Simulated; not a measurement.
# Na3Sn6As6, a composed functional: a self-consistent calculation at fixed positions

Program: an electronic-structure code (development build), plane waves with its own PAW datasets. The cell is a slab in vacuum. It was generated, and needn't be a real material.

## Input

Lengths are in Å, energies in eV and positions fractional. Keys for the starting density, mixing and convergence are left out.

```yaml
crystal:
  lattice:
    - [4.038503, 0.0, 0.0]
    - [-1.971575, -3.473994, 0.0]
    - [0.0, 0.0, 43.13976917]
  atoms:
    - { symbol: Na, position: [0.203745, 0.711138, 0.33796103] }
    - { symbol: Na, position: [0.503631, 0.46596, 0.55153691] }
    - { symbol: Na, position: [0.788656, 0.028839, 0.76280682] }
    - { symbol: Sn, position: [0.933585, 0.098878, 0.25355738] }
    - { symbol: Sn, position: [0.226534, 0.793112, 0.47089349] }
    - { symbol: Sn, position: [0.529505, 0.428754, 0.68293493] }
    - { symbol: Sn, position: [0.266108, 0.747443, 0.19703397] }
    - { symbol: Sn, position: [0.543403, 0.411048, 0.41670106] }
    - { symbol: Sn, position: [0.871158, 0.190949, 0.63306565] }
    - { symbol: As, position: [0.94379, 0.151014, 0.38524677] }
    - { symbol: As, position: [0.15499, 0.721433, 0.5945538] }
    - { symbol: As, position: [0.548743, 0.412016, 0.80296603] }
    - { symbol: As, position: [0.568218, 0.47076, 0.28334361] }
    - { symbol: As, position: [0.848377, 0.083219, 0.50371929] }
    - { symbol: As, position: [0.210231, 0.798189, 0.71219359] }
kpoints:
  mp_grid: { grid: [5, 5, 1], shift: [0.5, 0.0, 0.0] }
magnetization:
  spin_polarized: false
scf:
  occupations: { method: gaussian, width: 0.0156 }
  lower_state_search: "off"
hamiltonian:
  pseudopotentials: { kind: paw }
  xc:
    exchange: { pbe: { weight: 1.0, kappa: 0.807, mu: 0.1463 } }
    correlation: { pbe: { weight: 1.0, beta: 0.0896 } }
efield:
  axis: 3
  dipole_correction: true
basis:
  ecutwfc: 420
```

## Result

- Free energy: -69025.4020 eV per cell, -4601.6935 eV per atom (its zero depends on the PAW datasets)
- Energy extrapolated to zero smearing: -69025.4004 eV per cell
- Valence electrons: 201
- k-points at the start of the run: 13
- Spin: not polarised

Electrons near each atom are the smooth valence density's integral over a sphere (radii in Å: Na 1.40, Sn 1.40, As 1.40). The spheres may overlap, only waves up to 11 Å⁻¹ are summed, and the values aren't ionic charges.

| Atom | Electrons |
|---|---|
| Na 1 | 8.23 |
| Na 2 | 8.29 |
| Na 3 | 8.34 |
| Sn 4 | 12.24 |
| Sn 5 | 12.19 |
| Sn 6 | 12.30 |
| Sn 7 | 11.94 |
| Sn 8 | 12.23 |
| Sn 9 | 12.20 |
| As 10 | 14.08 |
| As 11 | 13.96 |
| As 12 | 13.52 |
| As 13 | 14.06 |
| As 14 | 14.00 |
| As 15 | 14.07 |

Long-wave Fourier components of the smooth valence density, as the integral over the cell of the density times exp(-iG·r), in electrons:

| h k l | d, Å | Re | Im |
|---|---|---|---|
| 0 0 1 | 43.140 | -89.5 | 3.50 |
| 0 0 2 | 21.570 | -37.3 | -2.35 |
| 0 0 3 | 14.380 | 6.00 | -1.82 |
| 0 0 4 | 10.785 | 22.0 | 9.18 |
| 0 0 5 | 8.628 | 12.0 | -14.5 |
| 0 0 6 | 7.190 | -7.03 | 3.79 |
| 0 0 7 | 6.163 | -6.58 | 13.4 |
| 0 0 8 | 5.393 | 0.98 | -6.14 |
| 0 0 9 | 4.793 | -29.4 | -18.0 |
| 0 0 10 | 4.314 | 41.5 | 17.2 |
| 0 0 11 | 3.922 | 0.73 | 6.02 |
| 0 0 12 | 3.595 | -9.18 | -7.65 |
| 1 0 0 | 3.512 | -0.83 | -2.37 |
| 1 0 1 | 3.501 | -15.3 | -8.95 |

This state isn't known to be the ground state.
